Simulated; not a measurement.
# F6Rb3Y, r2SCAN: a self-consistent calculation at fixed positions

Program: an electronic-structure code (development build), plane waves with its own PAW datasets. The cell is disordered. It was generated, and needn't be a real material.

## Input

Lengths are in Å, energies in eV and positions fractional. Keys for the starting density, mixing and convergence are left out.

```yaml
crystal:
  lattice:
    - [6.533052, 0.000297, 0.118292]
    - [-0.081517, 5.436436, 0.248396]
    - [1.03479, -0.040657, 6.378654]
  atoms:
    - { symbol: F, position: [0.754412, 0.339945, 0.956262] }
    - { symbol: F, position: [0.284797, 0.585597, 0.888652] }
    - { symbol: Rb, position: [0.680976, 0.098874, 0.524554] }
    - { symbol: Rb, position: [0.396174, 0.003537, 0.075827] }
    - { symbol: Rb, position: [0.081754, 0.604584, 0.548153] }
    - { symbol: F, position: [0.458019, 0.504954, 0.665204] }
    - { symbol: F, position: [0.119929, 0.327793, 0.941816] }
    - { symbol: F, position: [0.501666, 0.677499, 0.401287] }
    - { symbol: F, position: [0.059496, 0.218875, 0.292109] }
    - { symbol: "Y", position: [0.890393, 0.746272, 0.077737] }
kpoints:
  mp_grid: { grid: [3, 4, 3], shift: [0.0, 0.0, 0.5] }
magnetization:
  spin_polarized: false
scf:
  occupations: { method: fermi_dirac }
  lower_state_search: "off"
hamiltonian:
  pseudopotentials: { kind: paw }
  xc: r2scan
basis:
  ecutwfc: 500
```

## Result

- Free energy: -18550.7604 eV per cell, -1855.0760 eV per atom (its zero depends on the PAW datasets)
- Energy extrapolated to zero smearing: -18550.6351 eV per cell
- Valence electrons: 80
- k-points at the start of the run: 19
- Spin: not polarised

Electrons near each atom are the smooth valence density's integral over a sphere (radii in Å: F 0.96, Rb 1.40, Y 1.40). The spheres may overlap, only waves up to 11 Å⁻¹ are summed, and the values aren't ionic charges.

| Atom | Electrons |
|---|---|
| F 1 | 6.65 |
| F 2 | 6.65 |
| Rb 3 | 7.47 |
| Rb 4 | 7.49 |
| Rb 5 | 7.48 |
| F 6 | 6.64 |
| F 7 | 6.66 |
| F 8 | 6.66 |
| F 9 | 6.68 |
| Y 10 | 8.53 |

Long-wave Fourier components of the smooth valence density, as its integral over the cell times exp(-iG·r), in electrons:

| h k l | d, Å | Re | Im |
|---|---|---|---|
| 1 0 0 | 6.428 | 0.83 | -4.55 |
| 0 0 1 | 6.354 | 7.33 | -0.16 |
| 0 1 0 | 5.438 | -14.1 | -0.55 |
| 1 0 1 | 4.986 | 12.0 | -9.08 |
| 0 1 1 | 4.215 | 0.87 | -18.8 |
| 1 -1 0 | 4.195 | -4.43 | 14.6 |
| 1 0 -1 | 4.163 | 4.95 | 2.71 |
| 1 1 0 | 4.109 | 1.10 | 0.91 |
| 0 1 -1 | 4.053 | -1.56 | 8.27 |
| 1 1 1 | 3.703 | -21.3 | 5.27 |
| 1 -1 1 | 3.648 | -4.05 | -12.9 |
| 1 -1 -1 | 3.370 | -0.37 | -4.47 |
| 1 1 -1 | 3.244 | 4.40 | -13.1 |
| 2 0 0 | 3.214 | 6.23 | -1.72 |

This state isn't known to be the ground state.
